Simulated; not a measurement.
# Pd6Sn2Sr2, PBE: a self-consistent calculation at fixed positions

Program: an electronic-structure code (development build), plane waves with its own PAW datasets. The cell is a known structure type with other elements put in, then strained and with its atoms displaced. It was generated, and needn't be a real material.

## Input

Lengths are in Å, energies in eV and positions fractional. Keys for the starting density, mixing and convergence are left out.

```yaml
crystal:
  lattice:
    - [5.973281, 0.032693, -0.004163]
    - [0.032693, 5.918937, 0.062399]
    - [-0.003671, 0.055024, 5.214568]
  atoms:
    - { symbol: Pd, position: [0.00658, 0.50885, 0.50166] }
    - { symbol: Pd, position: [0.014767, 0.006072, 0.524617] }
    - { symbol: Pd, position: [0.50214, 0.005373, 0.480681] }
    - { symbol: Pd, position: [0.480941, 0.498155, 0.490102] }
    - { symbol: Pd, position: [0.231172, 0.236888, 0.811249] }
    - { symbol: Pd, position: [0.755262, 0.755232, 0.175287] }
    - { symbol: Sn, position: [0.240315, 0.244775, 0.261427] }
    - { symbol: Sn, position: [0.765822, 0.749889, 0.737785] }
    - { symbol: Sr, position: [0.240504, 0.746877, 0.985306] }
    - { symbol: Sr, position: [0.761377, 0.279104, 0.021985] }
kpoints:
  mp_grid: { grid: [3, 3, 4], shift: [0.5, 0.0, 0.5] }
magnetization:
  spin_polarized: false
scf:
  occupations: { method: gaussian, width: 0.1702 }
  lower_state_search: "off"
hamiltonian:
  pseudopotentials: { kind: paw }
  xc: pbe
basis:
  ecutwfc: 420
```

## Result

- Free energy: -60975.5454 eV per cell, -6097.5545 eV per atom (its zero depends on the PAW datasets)
- Energy extrapolated to zero smearing: -60975.5209 eV per cell
- Valence electrons: 156
- k-points at the start of the run: 18
- Spin: not polarised

Electrons near each atom are the smooth valence density's integral over a sphere (radii in Å: Pd 1.40, Sn 1.40, Sr 1.40). The spheres may overlap, only waves up to 11 Å⁻¹ are summed, and the values aren't ionic charges.

| Atom | Electrons |
|---|---|
| Pd 1 | 17.63 |
| Pd 2 | 17.70 |
| Pd 3 | 17.53 |
| Pd 4 | 17.47 |
| Pd 5 | 17.71 |
| Pd 6 | 17.64 |
| Sn 7 | 13.12 |
| Sn 8 | 13.03 |
| Sr 9 | 8.17 |
| Sr 10 | 8.16 |

Long-wave Fourier components of the smooth valence density, as its integral over the cell times exp(-iG·r), in electrons:

| h k l | d, Å | Re | Im |
|---|---|---|---|
| 1 0 0 | 5.973 | 5.40 | -3.78 |
| 0 1 0 | 5.918 | 0.64 | -0.26 |
| 0 0 1 | 5.214 | -35.7 | -0.10 |
| 1 1 0 | 4.227 | -36.4 | -0.91 |
| 1 -1 0 | 4.181 | 36.1 | -0.96 |
| 0 1 1 | 3.954 | 3.60 | 3.20 |
| 1 0 -1 | 3.931 | -5.34 | -1.96 |
| 1 0 1 | 3.925 | 8.40 | 10.6 |
| 0 1 -1 | 3.872 | -4.33 | -0.08 |
| 1 1 1 | 3.306 | 2.68 | -1.21 |
| 1 -1 -1 | 3.288 | -1.56 | -3.92 |
| 1 1 -1 | 3.261 | -0.48 | -5.33 |
| 1 -1 1 | 3.236 | 0.10 | 2.35 |
| 2 0 0 | 2.986 | -2.18 | -1.86 |

This state isn't known to be the ground state.
